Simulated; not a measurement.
# Pd4Sn2As4, a composed functional: a self-consistent calculation at fixed positions

Program: an electronic-structure code (development build), plane waves with its own PAW datasets. The cell is a known structure type with other elements put in, at an estimated volume. It was generated, and needn't be a real material.

## Input

Lengths are in Å, energies in eV and positions fractional. Keys for the starting density, mixing and convergence are left out.

```yaml
crystal:
  lattice:
    - [0.0, 0.0, 5.857403]
    - [6.173735, -3.257249, 2.928702]
    - [6.173735, 3.257249, -2.928702]
  atoms:
    - { symbol: Pd, position: [0.34, 0.0129, 0.6929] }
    - { symbol: Pd, position: [0.66, 0.9871, 0.3071] }
    - { symbol: Pd, position: [0.16, 0.6929, 0.0129] }
    - { symbol: Pd, position: [0.84, 0.3071, 0.9871] }
    - { symbol: Sn, position: [0.25, 0.5, 0.5] }
    - { symbol: Sn, position: [0.75, 0.5, 0.5] }
    - { symbol: As, position: [0.3252, 0.773, 0.4234] }
    - { symbol: As, position: [0.6748, 0.227, 0.5766] }
    - { symbol: As, position: [0.1748, 0.4234, 0.773] }
    - { symbol: As, position: [0.8252, 0.5766, 0.227] }
kpoints:
  mp_grid: { grid: [4, 3, 3], shift: [0.5, 0.0, 0.0] }
magnetization:
  spin_polarized: false
scf:
  occupations: { method: cold, width: 0.0175 }
  lower_state_search: "off"
hamiltonian:
  pseudopotentials: { kind: paw }
  xc:
    exchange: { pbe: { weight: 1.0, kappa: 0.676, mu: 0.1995 } }
    correlation: lda
basis:
  ecutwfc: 420
```

## Result

- Free energy: -59660.5428 eV per cell, -5966.0543 eV per atom (its zero depends on the PAW datasets)
- Energy extrapolated to zero smearing: -59660.5424 eV per cell
- Valence electrons: 160
- k-points at the start of the run: 12
- Spin: not polarised

Electrons near each atom are the smooth valence density's integral over a sphere (radii in Å: Pd 1.40, Sn 1.40, As 1.40). The spheres may overlap, only waves up to 11 Å⁻¹ are summed, and the values aren't ionic charges.

| Atom | Electrons |
|---|---|
| Pd 1 | 16.94 |
| Pd 2 | 16.94 |
| Pd 3 | 16.94 |
| Pd 4 | 16.94 |
| Sn 5 | 13.42 |
| Sn 6 | 13.42 |
| As 7 | 14.55 |
| As 8 | 14.55 |
| As 9 | 14.55 |
| As 10 | 14.55 |

Long-wave Fourier components of the smooth valence density, as its integral over the cell times exp(-iG·r), in electrons:

| h k l | d, Å | Re | Im |
|---|---|---|---|
| 0 1 1 | 6.174 | 24.0 | 0.00 |
| 0 0 1 | 5.762 | -22.6 | 0.00 |
| 0 1 0 | 5.762 | -22.6 | 0.00 |
| 1 0 -2 | 3.559 | 5.15 | 0.00 |
| 1 1 1 | 3.559 | 5.16 | 0.00 |
| 1 2 0 | 3.559 | -5.15 | 0.00 |
| 1 -1 -1 | 3.559 | -5.16 | 0.00 |
| 0 1 2 | 3.479 | -38.6 | 0.00 |
| 0 2 1 | 3.479 | -38.6 | 0.00 |
| 0 1 -1 | 3.257 | -28.4 | 0.00 |
| 0 2 2 | 3.087 | -55.9 | 0.00 |
| 2 1 -1 | 2.929 | 69.7 | 0.00 |
| 0 0 2 | 2.881 | 13.5 | 0.00 |
| 0 2 0 | 2.881 | 13.5 | 0.00 |

This state isn't known to be the ground state.
